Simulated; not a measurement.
# O7As2Mg2, RPBE with spin-orbit coupling: a self-consistent calculation at fixed positions

Program: an electronic-structure code (development build), plane waves with its own PAW datasets. The cell is strained, with displaced atoms. It was generated, and needn't be a real material.

## Input

Lengths are in Å, energies in eV and positions fractional. Keys for the starting density, mixing and convergence are left out.

```yaml
crystal:
  lattice:
    - [3.274164, 4.256227, -0.016336]
    - [3.302931, -4.278491, 0.021835]
    - [1.137052, 0.016877, -4.618575]
  atoms:
    - { symbol: O, position: [0.375024, 0.072149, 0.332746] }
    - { symbol: O, position: [0.947132, 0.580064, 0.733277] }
    - { symbol: O, position: [0.617736, 0.93403, 0.688936] }
    - { symbol: O, position: [0.043996, 0.390311, 0.297897] }
    - { symbol: As, position: [0.259623, 0.254509, 0.146401] }
    - { symbol: As, position: [0.76285, 0.738161, 0.906524] }
    - { symbol: O, position: [0.438696, 0.424729, 0.732908] }
    - { symbol: O, position: [0.601655, 0.573829, 0.255316] }
    - { symbol: O, position: [0.988212, 0.983479, 0.996184] }
    - { symbol: Mg, position: [0.292831, 0.669269, 0.503729] }
    - { symbol: Mg, position: [0.690944, 0.321124, 0.467256] }
kpoints:
  mp_grid: { grid: [4, 4, 4], shift: [0.0, 0.5, 0.5] }
magnetization:
  noncollinear: true
  spin_orbit: true
scf:
  occupations: { method: gaussian, width: 0.0341 }
hamiltonian:
  pseudopotentials: { kind: paw_fr }
  xc: rpbe
basis:
  ecutwfc: 420
```

## Result

- Free energy: -17561.0815 eV per cell, -1596.4620 eV per atom (its zero depends on the PAW datasets)
- Energy extrapolated to zero smearing: -17561.0815 eV per cell
- Valence electrons: 92
- k-points at the start of the run: 32
- Spin: spinor wavefunctions, with every site's spin moment under 0.01 μB

Electrons near each atom are the smooth valence density's integral over a sphere (radii in Å: O 0.95, As 1.40, Mg 1.40). The spheres may overlap, only waves up to 11 Å⁻¹ are summed, and the values aren't ionic charges.

| Atom | Electrons |
|---|---|
| O 1 | 5.99 |
| O 2 | 5.87 |
| O 3 | 5.72 |
| O 4 | 5.89 |
| As 5 | 16.15 |
| As 6 | 16.39 |
| O 7 | 5.67 |
| O 8 | 5.86 |
| O 9 | 5.79 |
| Mg 10 | 9.62 |
| Mg 11 | 10.31 |

Long-wave Fourier components of the smooth valence density, as the integral over the cell of the density times exp(-iG·r), in electrons:

| h k l | d, Å | Re | Im |
|---|---|---|---|
| 0 1 0 | 5.135 | -12.4 | -0.77 |
| 1 0 0 | 5.093 | -6.45 | 1.53 |
| 0 0 1 | 4.619 | -1.22 | -3.51 |
| 1 -1 0 | 4.267 | 17.3 | -3.65 |
| 1 0 1 | 3.812 | -5.48 | 4.89 |
| 0 1 1 | 3.805 | -11.8 | 4.54 |
| 1 1 0 | 3.194 | -14.0 | 1.28 |
| 0 1 -1 | 3.155 | 28.3 | 3.69 |
| 1 -1 1 | 3.149 | 29.1 | -4.19 |
| 1 0 -1 | 3.131 | 27.0 | 2.95 |
| 1 -1 -1 | 3.121 | 32.3 | 0.88 |
| 1 1 1 | 2.980 | -30.2 | 1.96 |
| 1 -2 0 | 2.607 | 8.55 | 0.49 |
| 2 -1 0 | 2.590 | 4.49 | 2.55 |

This state isn't known to be the ground state.
